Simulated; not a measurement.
# Sn2Ni2Cu4, r2SCAN: a self-consistent calculation at fixed positions

Program: an electronic-structure code (development build), plane waves with its own PAW datasets. The cell is strained, with displaced atoms. It was generated, and needn't be a real material.

## Input

Lengths are in Å, energies in eV and positions fractional. Keys for the starting density, mixing and convergence are left out.

```yaml
crystal:
  lattice:
    - [-3.00506, -0.008757, 2.968196]
    - [3.021512, 0.017904, 2.984648]
    - [0.026661, 6.031088, 0.009147]
  atoms:
    - { symbol: Sn, position: [0.002642, 0.983502, 0.990538] }
    - { symbol: Sn, position: [0.502389, 0.507946, 0.494394] }
    - { symbol: Ni, position: [0.001211, 0.000335, 0.493788] }
    - { symbol: Ni, position: [0.494675, 0.511977, 0.99903] }
    - { symbol: Cu, position: [0.990217, 0.49004, 0.245543] }
    - { symbol: Cu, position: [0.506724, 0.017725, 0.758778] }
    - { symbol: Cu, position: [0.994699, 0.496669, 0.748934] }
    - { symbol: Cu, position: [0.497584, 0.999865, 0.243668] }
kpoints:
  mp_grid: { grid: [4, 4, 3], shift: [0.0, 0.0, 0.0] }
magnetization:
  spin_polarized: false
scf:
  occupations: { method: fermi_dirac }
  lower_state_search: "off"
hamiltonian:
  pseudopotentials: { kind: paw }
  xc: r2scan
basis:
  ecutwfc: 500
```

## Result

- Free energy: -50292.1503 eV per cell, -6286.5188 eV per atom (its zero depends on the PAW datasets)
- Energy extrapolated to zero smearing: -50292.0774 eV per cell
- Valence electrons: 140
- k-points at the start of the run: 26
- Spin: not polarised

Electrons near each atom are the smooth valence density's integral over a sphere (radii in Å: Sn 1.40, Ni 1.38, Cu 1.40). The spheres may overlap, only waves up to 11 Å⁻¹ are summed, and the values aren't ionic charges.

| Atom | Electrons |
|---|---|
| Sn 1 | 12.60 |
| Sn 2 | 12.53 |
| Ni 3 | 17.70 |
| Ni 4 | 17.77 |
| Cu 5 | 18.84 |
| Cu 6 | 18.85 |
| Cu 7 | 18.86 |
| Cu 8 | 18.85 |

Long-wave Fourier components of the smooth valence density, as the integral over the cell of the density times exp(-iG·r), in electrons:

| h k l | d, Å | Re | Im |
|---|---|---|---|
| 0 0 1 | 6.031 | 2.05 | -0.27 |
| 0 1 0 | 4.247 | -0.07 | -0.47 |
| 1 0 0 | 4.223 | -0.02 | 1.35 |
| 0 1 1 | 3.486 | -8.69 | 1.57 |
| 1 0 -1 | 3.466 | -11.6 | -0.87 |
| 0 1 -1 | 3.459 | -10.8 | 1.43 |
| 1 0 1 | 3.453 | -12.4 | -0.36 |
| 0 0 2 | 3.015 | -14.7 | 2.24 |
| 1 -1 0 | 3.013 | -14.8 | -0.67 |
| 1 1 0 | 2.976 | -14.5 | -1.13 |
| 1 -1 -1 | 2.705 | -2.74 | 0.49 |
| 1 -1 1 | 2.686 | -0.73 | 0.07 |
| 1 1 1 | 2.672 | -4.97 | 0.59 |
| 1 1 -1 | 2.666 | 1.74 | 0.93 |

This state isn't known to be the ground state. Spin polarisation was switched off, and a magnetic state may lie much lower.
